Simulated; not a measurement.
# Ir2Cl6, a composed functional: a self-consistent calculation at fixed positions

Program: an electronic-structure code (development build), plane waves with its own PAW datasets. The cell is a known structure type with other elements put in, at an estimated volume. It was generated, and needn't be a real material.

## Input

Lengths are in Å, energies in eV and positions fractional. Keys for the starting density, mixing and convergence are left out.

```yaml
crystal:
  lattice:
    - [6.284152, 0.0, 0.0]
    - [-3.142076, 5.442239, 0.0]
    - [0.0, 0.0, 5.677088]
  atoms:
    - { symbol: Ir, position: [0.0, 0.0, 0.0] }
    - { symbol: Ir, position: [0.0, 0.0, 0.5] }
    - { symbol: Cl, position: [0.3115, 0.3115, 0.25] }
    - { symbol: Cl, position: [0.0, 0.3115, 0.75] }
    - { symbol: Cl, position: [0.6885, 0.0, 0.25] }
    - { symbol: Cl, position: [0.6885, 0.6885, 0.75] }
    - { symbol: Cl, position: [0.0, 0.6885, 0.25] }
    - { symbol: Cl, position: [0.3115, 0.0, 0.75] }
kpoints:
  mp_grid: { grid: [2, 2, 2], shift: [0, 0, 0] }
magnetization:
  spin_polarized: false
scf:
  occupations: { method: fermi_dirac }
hamiltonian:
  pseudopotentials: { kind: paw }
  xc: { exchange: pbe, correlation: pbe, exx: { coeff: 0.446 } }
basis:
  ecutwfc: 420
```

## Result

The hybrid ran on the mesh above. Its free energy and density were then corrected to a 4×4×3 mesh, by adding the change that a PBE run showed between the two meshes.

- Free energy: -30357.6943 eV per cell, -3794.7118 eV per atom (its zero depends on the PAW datasets)
- Valence electrons: 76
- k-points at the start of the run: 4
- Spin: not polarised

Electrons near each atom are the smooth valence density's integral over a sphere (radii in Å: Ir 1.40, Cl 1.28). The spheres may overlap, only waves up to 11 Å⁻¹ are summed, and the values aren't ionic charges.

| Atom | Electrons |
|---|---|
| Ir 1 | 15.89 |
| Ir 2 | 15.89 |
| Cl 3 | 6.25 |
| Cl 4 | 6.25 |
| Cl 5 | 6.25 |
| Cl 6 | 6.25 |
| Cl 7 | 6.25 |
| Cl 8 | 6.25 |

Long-wave Fourier components of the smooth valence density, as its integral over the cell times exp(-iG·r), in electrons:

| h k l | d, Å | Re | Im |
|---|---|---|---|
| 0 1 0 | 5.442 | 30.9 | 0.00 |
| 1 0 0 | 5.442 | 30.9 | 0.00 |
| 1 -1 0 | 5.442 | 30.9 | 0.00 |
| 1 1 0 | 3.142 | 9.86 | 0.00 |
| 1 -2 0 | 3.142 | 9.86 | 0.00 |
| 2 -1 0 | 3.142 | 9.86 | 0.00 |
| 0 0 2 | 2.838 | -0.74 | 0.00 |
| 1 1 1 | 2.749 | 15.3 | 0.00 |
| 1 1 -1 | 2.749 | -15.3 | 0.00 |
| 1 -2 1 | 2.749 | 15.3 | 0.00 |
| 1 -2 -1 | 2.749 | -15.3 | 0.00 |
| 2 -1 1 | 2.749 | -15.3 | 0.00 |
| 2 -1 -1 | 2.749 | 15.3 | 0.00 |
| 0 2 0 | 2.721 | 14.8 | 0.00 |

This state isn't known to be the ground state.
